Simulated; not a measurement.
# Ca4TlHg3, a composed functional: a self-consistent calculation at fixed positions

Program: an electronic-structure code (development build), plane waves with its own PAW datasets. The cell is a crystal's, with a point defect. It was generated, and needn't be a real material.

## Input

Lengths are in Å, energies in eV and positions fractional. Keys for the starting density, mixing and convergence are left out.

```yaml
crystal:
  lattice:
    - [3.745311, 5.603044, -0.085985]
    - [3.763836, -5.615388, 0.033662]
    - [0.037914, 0.057772, -5.515343]
  atoms:
    - { symbol: Ca, position: [0.357781, 0.624135, 0.704293] }
    - { symbol: Ca, position: [0.643689, 0.342889, 0.252559] }
    - { symbol: Tl, position: [0.287717, 0.103093, 0.781877] }
    - { symbol: Hg, position: [0.768, 0.905705, 0.29793] }
    - { symbol: Hg, position: [0.129881, 0.277415, 0.234682] }
    - { symbol: Hg, position: [0.908823, 0.687819, 0.720646] }
    - { symbol: Ca, position: [0.784105, 0.224363, 0.792866] }
    - { symbol: Ca, position: [0.202414, 0.804253, 0.146234] }
kpoints:
  mp_grid: { grid: [3, 3, 3], shift: [0.5, 0.0, 0.5] }
magnetization:
  spin_polarized: false
scf:
  occupations: { method: fermi_dirac, width: 0.0135 }
  lower_state_search: "off"
hamiltonian:
  pseudopotentials: { kind: paw }
  xc: { exchange: rpbe, correlation: lda }
basis:
  ecutwfc: 420
```

## Result

- Free energy: -60693.6480 eV per cell, -7586.7060 eV per atom (its zero depends on the PAW datasets)
- Energy extrapolated to zero smearing: -60693.6461 eV per cell
- Valence electrons: 113
- k-points at the start of the run: 14
- Spin: not polarised

Electrons near each atom are the smooth valence density's integral over a sphere (radii in Å: Ca 1.40, Tl 1.40, Hg 1.40). The spheres may overlap, only waves up to 11 Å⁻¹ are summed, and the values aren't ionic charges.

| Atom | Electrons |
|---|---|
| Ca 1 | 8.41 |
| Ca 2 | 8.43 |
| Tl 3 | 11.44 |
| Hg 4 | 18.63 |
| Hg 5 | 18.65 |
| Hg 6 | 18.67 |
| Ca 7 | 8.49 |
| Ca 8 | 8.52 |

Long-wave Fourier components of the smooth valence density, as its integral over the cell times exp(-iG·r), in electrons:

| h k l | d, Å | Re | Im |
|---|---|---|---|
| 0 1 0 | 6.250 | 7.33 | 0.69 |
| 1 0 0 | 6.229 | 20.3 | 3.82 |
| 1 -1 0 | 5.608 | 11.7 | -1.33 |
| 0 0 1 | 5.514 | 0.14 | -5.24 |
| 1 0 1 | 4.177 | 3.45 | -11.4 |
| 0 1 -1 | 4.135 | 15.9 | 3.06 |
| 0 1 1 | 4.134 | -12.5 | -16.8 |
| 1 0 -1 | 4.082 | -2.07 | -8.10 |
| 1 -1 1 | 3.974 | 20.6 | -17.4 |
| 1 -1 -1 | 3.891 | -33.6 | 7.73 |
| 1 1 0 | 3.754 | -11.7 | 8.61 |
| 1 -2 0 | 3.352 | -3.28 | 4.78 |
| 2 -1 0 | 3.342 | 8.37 | -2.49 |
| 0 2 0 | 3.125 | -26.5 | 1.63 |

This state isn't known to be the ground state.
